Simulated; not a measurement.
# Sc3Ag3Sn3, a composed functional: a self-consistent calculation at fixed positions

Program: an electronic-structure code (development build), plane waves with its own PAW datasets. The cell is strained, with displaced atoms. It was generated, and needn't be a real material.

## Input

Lengths are in Å, energies in eV and positions fractional. Keys for the starting density, mixing and convergence are left out.

```yaml
crystal:
  lattice:
    - [3.6082, 6.236791, 0.091608]
    - [-3.617005, 6.241874, -0.015124]
    - [0.065392, 0.027055, 4.35648]
  atoms:
    - { symbol: Sc, position: [0.567163, 0.447643, 0.499521] }
    - { symbol: Sc, position: [0.434457, 0.008388, 0.510524] }
    - { symbol: Sc, position: [0.994228, 0.572109, 0.47546] }
    - { symbol: Ag, position: [0.238545, 0.749463, 0.009575] }
    - { symbol: Ag, position: [0.762642, 0.009333, 0.010375] }
    - { symbol: Ag, position: [0.000889, 0.240107, 0.984427] }
    - { symbol: Sn, position: [0.660046, 0.657266, 0.993585] }
    - { symbol: Sn, position: [0.325548, 0.332443, 0.000399] }
    - { symbol: Sn, position: [0.995832, 0.006928, 0.518949] }
kpoints:
  mp_grid: { grid: [2, 2, 3], shift: [0, 0, 0] }
magnetization:
  spin_polarized: false
scf:
  occupations: { method: methfessel_paxton, width: 0.0295 }
hamiltonian:
  pseudopotentials: { kind: paw }
  xc: { preset: r2scan0, exx: 0.365 }
basis:
  ecutwfc: 500
```

## Result

The hybrid ran on the mesh above. Its free energy and density were then corrected to a 3×3×4 mesh, by adding the change that an r2SCAN run showed between the two meshes.

- Free energy: -47348.0825 eV per cell, -5260.8981 eV per atom (its zero depends on the PAW datasets)
- Valence electrons: 132
- k-points at the start of the run: 8
- Spin: not polarised

Electrons near each atom are the smooth valence density's integral over a sphere (radii in Å: Sc 1.40, Ag 1.40, Sn 1.40). The spheres may overlap, only waves up to 11 Å⁻¹ are summed, and the values aren't ionic charges.

| Atom | Electrons |
|---|---|
| Sc 1 | 9.26 |
| Sc 2 | 9.22 |
| Sc 3 | 9.23 |
| Ag 4 | 18.21 |
| Ag 5 | 18.19 |
| Ag 6 | 18.25 |
| Sn 7 | 12.48 |
| Sn 8 | 12.48 |
| Sn 9 | 12.43 |

Long-wave Fourier components of the smooth valence density, as the integral over the cell of the density times exp(-iG·r), in electrons:

| h k l | d, Å | Re | Im |
|---|---|---|---|
| 0 1 0 | 6.256 | 9.66 | -1.33 |
| 1 0 0 | 6.247 | 12.1 | 0.10 |
| 1 1 0 | 6.239 | 13.0 | -0.32 |
| 0 0 1 | 4.355 | 33.2 | 0.50 |
| 1 0 1 | 3.627 | 3.43 | -0.44 |
| 1 -1 0 | 3.611 | 8.05 | 17.0 |
| 0 1 -1 | 3.607 | -0.71 | -2.66 |
| 1 2 0 | 3.607 | 6.69 | 18.8 |
| 2 1 0 | 3.602 | 9.49 | -11.7 |
| 1 1 1 | 3.592 | 7.80 | 1.40 |
| 1 1 -1 | 3.550 | 1.10 | 0.17 |
| 0 1 1 | 3.542 | 4.10 | 0.49 |
| 1 0 -1 | 3.520 | 3.56 | -1.74 |
| 0 2 0 | 3.128 | 2.95 | -6.30 |

This state isn't known to be the ground state.
